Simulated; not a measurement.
# MnAuSr, PBE: a self-consistent calculation at fixed positions

Program: an electronic-structure code (development build), plane waves with its own PAW datasets. The cell is a known structure type with other elements put in, then strained and with its atoms displaced. It was generated, and needn't be a real material.

## Input

Lengths are in Å, energies in eV and positions fractional. Keys for the starting density, mixing and convergence are left out.

```yaml
crystal:
  lattice:
    - [-0.011513, 3.305435, 3.299652]
    - [3.18652, -0.010522, 3.298662]
    - [3.076812, 3.194736, 0.099186]
  atoms:
    - { symbol: Mn, position: [0.522213, 0.511739, 0.499256] }
    - { symbol: Au, position: [0.24358, 0.267611, 0.221659] }
    - { symbol: Sr, position: [0.010811, 0.984321, 0.992594] }
kpoints:
  mp_grid: { grid: [5, 5, 5], shift: [0.0, 0.5, 0.5] }
magnetization:
  spin_polarized: false
scf:
  occupations: { method: fermi_dirac, width: 0.0286 }
  lower_state_search: "off"
hamiltonian:
  pseudopotentials: { kind: paw }
  xc: pbe
basis:
  ecutwfc: 420
```

## Result

- Free energy: -20589.2472 eV per cell, -6863.0824 eV per atom (its zero depends on the PAW datasets)
- Energy extrapolated to zero smearing: -20589.2300 eV per cell
- Valence electrons: 44
- k-points at the start of the run: 63
- Spin: not polarised

Electrons near each atom are the smooth valence density's integral over a sphere (radii in Å: Mn 1.40, Au 1.40, Sr 1.40). The spheres may overlap, only waves up to 11 Å⁻¹ are summed, and the values aren't ionic charges.

| Atom | Electrons |
|---|---|
| Mn 1 | 14.23 |
| Au 2 | 18.06 |
| Sr 3 | 8.33 |

Long-wave Fourier components of the smooth valence density, as its integral over the cell times exp(-iG·r), in electrons:

| h k l | d, Å | Re | Im |
|---|---|---|---|
| 0 1 0 | 3.757 | -7.35 | -12.3 |
| 1 0 0 | 3.754 | -5.16 | -12.6 |
| 1 1 1 | 3.736 | -7.06 | 16.6 |
| 0 0 1 | 3.587 | -3.45 | -13.0 |
| 1 0 1 | 3.252 | 3.68 | -4.32 |
| 1 1 0 | 3.247 | 3.25 | -1.29 |
| 0 1 1 | 3.135 | 3.36 | -0.86 |
| 2 1 1 | 2.335 | 20.1 | -1.64 |
| 1 -1 0 | 2.302 | 20.2 | 0.23 |
| 1 2 1 | 2.292 | 19.9 | -1.88 |
| 0 1 -1 | 2.262 | 19.6 | -2.91 |
| 1 0 -1 | 2.220 | 19.3 | -2.65 |
| 1 1 2 | 2.215 | 18.9 | 0.97 |
| 2 0 1 | 1.987 | -6.74 | 8.46 |

This state isn't known to be the ground state.
